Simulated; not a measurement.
# Li2Cr2F4, r2SCAN: a self-consistent calculation at fixed positions

Program: an electronic-structure code (development build), plane waves with its own PAW datasets. The cell is a known structure type with other elements put in, at an estimated volume. It was generated, and needn't be a real material.

## Input

Lengths are in Å, energies in eV and positions fractional. Keys for the starting density, mixing and convergence are left out.

```yaml
crystal:
  lattice:
    - [0.0, 5.2344527, 0.0]
    - [-1.51105671, 0.87241214, 5.52432674]
    - [1.51105671, 0.87241214, 5.52432674]
  atoms:
    - { symbol: Li, position: [0.25, 0.25, 0.25] }
    - { symbol: Li, position: [0.75, 0.75, 0.75] }
    - { symbol: Cr, position: [0.0, 0.0, 0.0] }
    - { symbol: Cr, position: [0.5, 0.5, 0.5] }
    - { symbol: F, position: [0.3669, 0.8993, 0.8993] }
    - { symbol: F, position: [0.8669, 0.3993, 0.3993] }
    - { symbol: F, position: [0.1331, 0.6007, 0.6007] }
    - { symbol: F, position: [0.6331, 0.1007, 0.1007] }
kpoints:
  mp_grid: { grid: [4, 6, 6], shift: [0.5, 0.5, 0.5] }
magnetization:
  spin_polarized: true
scf:
  occupations: { method: fermi_dirac, width: 0.051 }
hamiltonian:
  pseudopotentials: { kind: paw }
  xc: r2scan
total_charge: 2
basis:
  ecutwfc: 500
```

## Result

- Free energy: -10436.9535 eV per cell, -1304.6192 eV per atom (its zero depends on the PAW datasets)
- Energy extrapolated to zero smearing: -10436.9506 eV per cell
- Valence electrons: 60
- k-points at the start of the run: 72 (the crystal's symmetry wasn't imposed)
- Spin: collinear
- Total spin moment of the cell: about 0.0 μB

Electrons near each atom are the smooth valence density's integral over a sphere (radii in Å: Li 1.40, Cr 1.40, F 0.96). The spheres may overlap, only waves up to 11 Å⁻¹ are summed, and the values aren't ionic charges. The spin moments are the program's own, from other spheres that don't overlap.

| Atom | Electrons | Spin moment, μB |
|---|---|---|
| Li 1 | 2.30 | 0.00 |
| Li 2 | 2.30 | 0.00 |
| Cr 3 | 13.29 | -3.17 |
| Cr 4 | 13.29 | 3.17 |
| F 5 | 6.74 | 0.05 |
| F 6 | 6.74 | -0.05 |
| F 7 | 6.74 | -0.05 |
| F 8 | 6.74 | 0.05 |

Long-wave Fourier components of the smooth valence density, as its integral over the cell times exp(-iG·r), in electrons:

| h k l | d, Å | Re | Im |
|---|---|---|---|
| 0 1 1 | 5.524 | 27.3 | 0.00 |
| 0 2 2 | 2.762 | 4.02 | 0.00 |
| 1 0 1 | 2.585 | 11.5 | 0.00 |
| 1 1 0 | 2.585 | 11.5 | 0.00 |
| 2 0 0 | 2.585 | 11.6 | 0.00 |
| 2 1 1 | 2.496 | 0.73 | 0.00 |
| 1 0 -1 | 2.496 | 0.74 | 0.00 |
| 1 -1 0 | 2.496 | 0.74 | 0.00 |
| 1 1 2 | 2.213 | 34.2 | 0.00 |
| 1 2 1 | 2.213 | 34.2 | 0.00 |
| 2 -1 -1 | 2.213 | 34.6 | 0.00 |
| 2 2 2 | 2.054 | 2.77 | 0.00 |
| 1 -1 -2 | 2.054 | 2.95 | 0.00 |
| 1 -2 -1 | 2.054 | 2.95 | 0.00 |

This state isn't known to be the ground state.
